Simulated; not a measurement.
# Fe2In2Er, PBE: a self-consistent calculation at fixed positions

Program: an electronic-structure code (development build), plane waves with its own PAW datasets. The cell is a known structure type with other elements put in, then strained and with its atoms displaced. It was generated, and needn't be a real material.

## Input

Lengths are in Å, energies in eV and positions fractional. Keys for the starting density, mixing and convergence are left out.

```yaml
crystal:
  lattice:
    - [0.041504, 3.983476, 0.00948]
    - [4.047812, 0.041504, 0.037045]
    - [1.995586, 1.999932, -5.356651]
  atoms:
    - { symbol: Fe, position: [0.744788, 0.25514, 0.499959] }
    - { symbol: Fe, position: [0.235307, 0.750762, 0.508946] }
    - { symbol: In, position: [0.380462, 0.364353, 0.24764] }
    - { symbol: In, position: [0.621278, 0.632528, 0.746679] }
    - { symbol: Er, position: [0.993617, 0.995089, 0.007797] }
kpoints:
  mp_grid: { grid: [5, 5, 4], shift: [0.0, 0.5, 0.5] }
magnetization:
  spin_polarized: false
scf:
  occupations: { method: fermi_dirac }
  lower_state_search: "off"
hamiltonian:
  pseudopotentials: { kind: paw }
  xc: pbe
basis:
  ecutwfc: 420
```

## Result

- Free energy: -32240.2427 eV per cell, -6448.0485 eV per atom (its zero depends on the PAW datasets)
- Energy extrapolated to zero smearing: -32239.8519 eV per cell
- Valence electrons: 80
- k-points at the start of the run: 50
- Spin: not polarised

Electrons near each atom are the smooth valence density's integral over a sphere (radii in Å: Fe 1.40, In 1.40, Er 1.40). The spheres may overlap, only waves up to 11 Å⁻¹ are summed, and the values aren't ionic charges.

| Atom | Electrons |
|---|---|
| Fe 1 | 15.96 |
| Fe 2 | 15.97 |
| In 3 | 12.06 |
| In 4 | 12.10 |
| Er 5 | 20.02 |

Long-wave Fourier components of the smooth valence density, as its integral over the cell times exp(-iG·r), in electrons:

| h k l | d, Å | Re | Im |
|---|---|---|---|
| 0 0 1 | 5.379 | -9.86 | -0.12 |
| 0 1 0 | 3.811 | 4.17 | 0.40 |
| 0 1 1 | 3.765 | 2.73 | -0.65 |
| 1 0 0 | 3.740 | 4.18 | 0.78 |
| 1 0 1 | 3.730 | 4.17 | -0.30 |
| 1 1 1 | 2.868 | 6.29 | 0.28 |
| 1 -1 0 | 2.810 | 6.12 | -1.88 |
| 0 1 -1 | 2.708 | 24.7 | 1.01 |
| 0 0 2 | 2.690 | 21.0 | -3.01 |
| 1 0 -1 | 2.671 | 21.4 | 0.86 |
| 0 1 2 | 2.660 | 23.2 | -0.55 |
| 1 0 2 | 2.659 | 22.6 | -0.48 |
| 1 1 0 | 2.548 | 33.1 | 1.82 |
| 1 1 2 | 2.514 | 33.5 | -0.57 |

This state isn't known to be the ground state.
